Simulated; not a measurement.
# Bi2O4ClEr, PBE: a self-consistent calculation at fixed positions

Program: an electronic-structure code (development build), plane waves with its own PAW datasets. The cell is a known structure type with other elements put in, at an estimated volume. It was generated, and needn't be a real material.

## Input

Lengths are in Å, energies in eV and positions fractional. Keys for the starting density, mixing and convergence are left out.

```yaml
crystal:
  lattice:
    - [3.860495, 0.0, 0.0]
    - [0.0, 3.860495, 0.0]
    - [0.0, 0.0, 8.886767]
  atoms:
    - { symbol: Bi, position: [0.5, 0.5, 0.7176] }
    - { symbol: Bi, position: [0.5, 0.5, 0.2824] }
    - { symbol: O, position: [0.5, 0.0, 0.843] }
    - { symbol: O, position: [0.0, 0.5, 0.843] }
    - { symbol: O, position: [0.5, 0.0, 0.157] }
    - { symbol: O, position: [0.0, 0.5, 0.157] }
    - { symbol: Cl, position: [0.0, 0.0, 0.5] }
    - { symbol: Er, position: [0.0, 0.0, 0.0] }
kpoints:
  mp_grid: { grid: [5, 5, 2], shift: [0.0, 0.0, 0.0] }
magnetization:
  spin_polarized: false
scf:
  occupations: { method: gaussian, width: 0.0163 }
  lower_state_search: "off"
hamiltonian:
  pseudopotentials: { kind: paw }
  xc: pbe
basis:
  ecutwfc: 420
```

## Result

- Free energy: -40232.8611 eV per cell, -5029.1076 eV per atom (its zero depends on the PAW datasets)
- Energy extrapolated to zero smearing: -40232.8578 eV per cell
- Valence electrons: 83
- k-points at the start of the run: 12
- Spin: not polarised

Electrons near each atom are the smooth valence density's integral over a sphere (radii in Å: Bi 1.40, O 0.95, Cl 1.28, Er 1.40). The spheres may overlap, only waves up to 11 Å⁻¹ are summed, and the values aren't ionic charges.

| Atom | Electrons |
|---|---|
| Bi 1 | 12.74 |
| Bi 2 | 12.74 |
| O 3 | 5.68 |
| O 4 | 5.68 |
| O 5 | 5.68 |
| O 6 | 5.68 |
| Cl 7 | 6.19 |
| Er 8 | 20.00 |

Long-wave Fourier components of the smooth valence density, as its integral over the cell times exp(-iG·r), in electrons:

| h k l | d, Å | Re | Im |
|---|---|---|---|
| 0 0 1 | 8.887 | 21.5 | 0.00 |
| 0 0 2 | 4.443 | -5.16 | 0.00 |
| 0 1 0 | 3.861 | 1.93 | 0.00 |
| 1 0 0 | 3.861 | 1.93 | 0.00 |
| 0 1 1 | 3.541 | 15.5 | 0.00 |
| 0 1 -1 | 3.541 | 15.5 | 0.00 |
| 1 0 1 | 3.541 | 15.5 | 0.00 |
| 1 0 -1 | 3.541 | 15.5 | 0.00 |
| 0 0 3 | 2.962 | 2.21 | 0.00 |
| 0 1 2 | 2.914 | 31.5 | 0.00 |
| 0 1 -2 | 2.914 | 31.5 | 0.00 |
| 1 0 2 | 2.914 | 31.5 | 0.00 |
| 1 0 -2 | 2.914 | 31.5 | 0.00 |
| 1 1 0 | 2.730 | 13.8 | 0.00 |

This state isn't known to be the ground state.
